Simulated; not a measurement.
# P, a composed functional: a self-consistent calculation at fixed positions

Program: an electronic-structure code (development build), plane waves with its own PAW datasets. The system is an isolated atom, molecule or cluster in a periodic box.

## Input

Lengths are in Å, energies in eV and positions fractional. Keys for the starting density, mixing and convergence are left out.

```yaml
crystal:
  lattice:
    - [11.00441, 0.0, 0.0]
    - [0.0, 11.415566, 0.0]
    - [0.0, 0.0, 8.374011]
  atoms:
    - { symbol: P, position: [0.269256, 0.168286, 0.881336] }
kpoints:
  mp_grid: { grid: [1, 1, 1], shift: [0.0, 0.0, 0.0] }
magnetization:
  spin_polarized: false
scf:
  occupations: { method: fermi_dirac, width: 0.0374 }
  lower_state_search: "off"
hamiltonian:
  pseudopotentials: { kind: paw }
  xc: { exchange: r2scan, correlation: pbe }
basis:
  ecutwfc: 500
```

## Result

- Free energy: -753.1759 eV per cell, -753.1759 eV per atom (its zero depends on the PAW datasets)
- Energy extrapolated to zero smearing: -753.0981 eV per cell
- Valence electrons: 5
- k-points at the start of the run: 1
- Spin: not polarised

Electrons near each atom are the smooth valence density's integral over a sphere (radii in Å: P 1.39). The spheres may overlap, only waves up to 11 Å⁻¹ are summed, and the values aren't ionic charges.

| Atom | Electrons |
|---|---|
| P 1 | 3.69 |

Long-wave Fourier components of the smooth valence density, as its integral over the cell times exp(-iG·r), in electrons:

| h k l | d, Å | Re | Im |
|---|---|---|---|
| 0 1 0 | 11.416 | 2.27 | -4.02 |
| 1 0 0 | 11.004 | -0.55 | -4.56 |
| 0 0 1 | 8.374 | 3.17 | 2.93 |
| 1 1 0 | 7.923 | -3.92 | -1.62 |
| 1 -1 0 | 7.923 | 3.42 | -2.51 |
| 0 1 1 | 6.752 | 3.80 | -1.22 |
| 0 1 -1 | 6.752 | -0.92 | -3.88 |
| 1 0 1 | 6.664 | 2.32 | -3.22 |
| 1 0 -1 | 6.664 | -3.02 | -2.57 |
| 1 1 1 | 5.755 | -1.54 | -3.33 |
| 1 1 -1 | 5.755 | -3.44 | 1.27 |
| 1 -1 1 | 5.755 | 3.65 | 0.41 |
| 1 -1 -1 | 5.755 | 0.70 | -3.60 |
| 0 2 0 | 5.708 | -1.89 | -3.12 |

This state isn't known to be the ground state.
